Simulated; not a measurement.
# Re2Cs2H4O8, r2SCAN: a self-consistent calculation at fixed positions

Program: an electronic-structure code (development build), plane waves with its own PAW datasets. The cell is a known structure type with other elements put in, then strained and with its atoms displaced. It was generated, and needn't be a real material.

## Input

Lengths are in Å, energies in eV and positions fractional. Keys for the starting density, mixing and convergence are left out.

```yaml
crystal:
  lattice:
    - [0.108286, 5.662843, 3.938909]
    - [-0.097824, -5.604746, 3.856945]
    - [5.764696, 0.07784, -3.890272]
  atoms:
    - { symbol: Re, position: [0.978381, 0.987372, 0.99717] }
    - { symbol: Re, position: [0.741652, 0.250062, 0.485425] }
    - { symbol: Cs, position: [0.462987, 0.47165, 0.982459] }
    - { symbol: Cs, position: [0.23884, 0.771258, 0.529115] }
    - { symbol: H, position: [0.984922, 0.634956, 0.917658] }
    - { symbol: H, position: [0.712116, 0.079421, 0.066387] }
    - { symbol: H, position: [0.836713, 0.987335, 0.587989] }
    - { symbol: H, position: [0.380176, 0.251506, 0.42443] }
    - { symbol: O, position: [0.206585, 0.246767, 0.227897] }
    - { symbol: O, position: [0.049474, 0.974863, 0.770786] }
    - { symbol: O, position: [0.702435, 0.276586, 0.248581] }
    - { symbol: O, position: [0.017389, 0.445451, 0.709301] }
    - { symbol: O, position: [0.041574, 0.787405, 0.066363] }
    - { symbol: O, position: [0.72759, 0.984269, 0.957651] }
    - { symbol: O, position: [0.716375, 0.986055, 0.458996] }
    - { symbol: O, position: [0.534092, 0.261403, 0.542263] }
kpoints:
  mp_grid: { grid: [3, 3, 3], shift: [0.5, 0.0, 0.0] }
magnetization:
  spin_polarized: false
scf:
  occupations: { method: cold, width: 0.0803 }
  lower_state_search: "off"
hamiltonian:
  pseudopotentials: { kind: paw }
  xc: r2scan
basis:
  ecutwfc: 500
```

## Result

- Free energy: -37738.5629 eV per cell, -2358.6602 eV per atom (its zero depends on the PAW datasets)
- Energy extrapolated to zero smearing: -37738.5593 eV per cell
- Valence electrons: 100
- k-points at the start of the run: 14
- Spin: not polarised

Electrons near each atom are the smooth valence density's integral over a sphere (radii in Å: Re 1.40, Cs 1.40, H 0.66, O 0.95). The spheres may overlap, only waves up to 11 Å⁻¹ are summed, and the values aren't ionic charges.

| Atom | Electrons |
|---|---|
| Re 1 | 16.33 |
| Re 2 | 16.88 |
| Cs 3 | 6.69 |
| Cs 4 | 6.70 |
| H 5 | 0.94 |
| H 6 | 1.36 |
| H 7 | 0.94 |
| H 8 | 0.81 |
| O 9 | 5.92 |
| O 10 | 5.80 |
| O 11 | 5.93 |
| O 12 | 5.88 |
| O 13 | 6.02 |
| O 14 | 6.26 |
| O 15 | 6.09 |
| O 16 | 6.15 |

Long-wave Fourier components of the smooth valence density, as its integral over the cell times exp(-iG·r), in electrons:

| h k l | d, Å | Re | Im |
|---|---|---|---|
| 0 0 1 | 5.767 | 0.07 | 0.16 |
| 1 0 0 | 5.688 | 15.1 | 15.3 |
| 1 -1 0 | 5.630 | -1.33 | -2.10 |
| 0 1 -1 | 5.619 | 17.8 | 16.5 |
| 1 0 -1 | 5.578 | 13.4 | -16.2 |
| 0 1 0 | 5.529 | 19.1 | -17.7 |
| 1 -1 1 | 4.105 | 30.4 | 2.28 |
| 1 -1 -1 | 3.957 | 33.0 | 1.18 |
| 1 1 -1 | 3.898 | 0.44 | 3.20 |
| 1 0 1 | 3.337 | 17.2 | -0.18 |
| 0 1 -2 | 3.319 | 13.9 | -1.43 |
| 2 -1 0 | 3.293 | 0.09 | -16.0 |
| 1 0 -2 | 3.270 | 2.29 | 20.0 |
| 0 1 1 | 3.264 | 0.17 | 14.9 |

This state isn't known to be the ground state.
